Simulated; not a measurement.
# SbYb, r2SCAN0: a self-consistent calculation at fixed positions

Program: an electronic-structure code (development build), plane waves with its own PAW datasets. The cell is a known structure type with other elements put in, then strained and with its atoms displaced. It was generated, and needn't be a real material.

## Input

Lengths are in Å, energies in eV and positions fractional. Keys for the starting density, mixing and convergence are left out.

```yaml
crystal:
  lattice:
    - [0.113972, 2.768269, 2.715097]
    - [2.839089, 0.04716, 2.78191]
    - [2.855745, 2.851738, 0.030504]
  atoms:
    - { symbol: Sb, position: [0.447793, 0.496151, 0.558598] }
    - { symbol: Yb, position: [0.957688, 0.988182, 0.00197] }
kpoints:
  mp_grid: { grid: [4, 3, 3], shift: [0, 0, 0] }
magnetization:
  spin_polarized: false
scf:
  occupations: { method: fermi_dirac }
hamiltonian:
  pseudopotentials: { kind: paw }
  xc: r2scan0
basis:
  ecutwfc: 500
```

## Result

The hybrid ran on the mesh above. Its free energy and density were then corrected to a 6×6×6 mesh, by adding the change that an r2SCAN run showed between the two meshes.

- Free energy: -20299.2831 eV per cell, -10149.6416 eV per atom (its zero depends on the PAW datasets)
- Valence electrons: 39
- k-points at the start of the run: 19
- Spin: not polarised

Electrons near each atom are the smooth valence density's integral over a sphere (radii in Å: Sb 1.40, Yb 1.40). The spheres may overlap, only waves up to 11 Å⁻¹ are summed, and the values aren't ionic charges.

| Atom | Electrons |
|---|---|
| Sb 1 | 13.60 |
| Yb 2 | 22.54 |

Long-wave Fourier components of the smooth valence density, as the integral over the cell of the density times exp(-iG·r), in electrons:

| h k l | d, Å | Re | Im |
|---|---|---|---|
| 1 1 1 | 3.270 | 6.82 | 5.76 |
| 0 0 1 | 3.222 | 8.37 | 3.22 |
| 0 1 0 | 3.199 | 7.68 | 1.05 |
| 1 0 0 | 3.097 | 7.55 | 1.46 |
| 0 1 1 | 2.787 | 23.6 | -1.88 |
| 1 0 1 | 2.784 | 23.6 | 3.60 |
| 1 1 0 | 2.732 | 22.3 | 8.01 |
| 1 1 2 | 2.018 | 16.9 | 1.55 |
| 1 2 1 | 1.987 | 16.7 | 4.69 |
| 0 1 -1 | 1.964 | 16.9 | 3.18 |
| 2 1 1 | 1.936 | 14.8 | 8.14 |
| 1 -1 0 | 1.925 | 16.5 | 3.83 |
| 1 0 -1 | 1.917 | 15.2 | 6.65 |
| 1 2 2 | 1.714 | 4.72 | 5.45 |

This state isn't known to be the ground state.
